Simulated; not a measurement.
# SeAu3, r2SCAN: a self-consistent calculation at fixed positions

Program: an electronic-structure code (development build), plane waves with its own PAW datasets. The system is an isolated atom, molecule or cluster in a periodic box.

## Input

Lengths are in Å, energies in eV and positions fractional. Keys for the starting density, mixing and convergence are left out.

```yaml
crystal:
  lattice:
    - [11.871726, 0.0, 0.0]
    - [0.0, 11.871726, 0.0]
    - [0.0, 0.0, 11.871726]
  atoms:
    - { symbol: Se, position: [0.5, 0.5, 0.5] }
    - { symbol: Au, position: [0.50002458, 0.641899618, 0.636558344] }
    - { symbol: Au, position: [0.622925481, 0.429028904, 0.636558344] }
    - { symbol: Au, position: [0.377123679, 0.429028904, 0.636558344] }
kpoints:
  mp_grid: { grid: [1, 1, 1], shift: [0.0, 0.0, 0.0] }
magnetization:
  spin_polarized: false
scf:
  occupations: { method: fermi_dirac }
  lower_state_search: "off"
hamiltonian:
  pseudopotentials: { kind: paw }
  xc: r2scan
basis:
  ecutwfc: 500
```

## Result

- Free energy: -44962.2629 eV per cell, -11240.5657 eV per atom (its zero depends on the PAW datasets)
- Energy extrapolated to zero smearing: -44962.1288 eV per cell
- Valence electrons: 73
- k-points at the start of the run: 1
- Spin: not polarised

Electrons near each atom are the smooth valence density's integral over a sphere (radii in Å: Se 1.40, Au 1.40). The spheres may overlap, only waves up to 11 Å⁻¹ are summed, and the values aren't ionic charges.

| Atom | Electrons |
|---|---|
| Se 1 | 15.30 |
| Au 2 | 17.80 |
| Au 3 | 17.80 |
| Au 4 | 17.80 |

Long-wave Fourier components of the smooth valence density, as its integral over the cell times exp(-iG·r), in electrons:

| h k l | d, Å | Re | Im |
|---|---|---|---|
| 0 0 1 | 11.872 | -51.6 | 41.6 |
| 0 1 0 | 11.872 | -60.2 | -1.54 |
| 1 0 0 | 11.872 | -60.2 | 0.01 |
| 0 1 1 | 8.395 | 44.4 | -31.7 |
| 0 1 -1 | 8.395 | 42.2 | 33.6 |
| 1 0 1 | 8.395 | 43.3 | -32.7 |
| 1 0 -1 | 8.395 | 43.3 | 32.7 |
| 1 1 0 | 8.395 | 49.1 | -2.81 |
| 1 -1 0 | 8.395 | 49.1 | 2.80 |
| 1 1 1 | 6.854 | -34.2 | 26.8 |
| 1 1 -1 | 6.854 | -38.3 | -23.2 |
| 1 -1 1 | 6.854 | -38.3 | 23.2 |
| 1 -1 -1 | 6.854 | -34.2 | -26.8 |
| 0 0 2 | 5.936 | 7.22 | -49.4 |

This state isn't known to be the ground state.
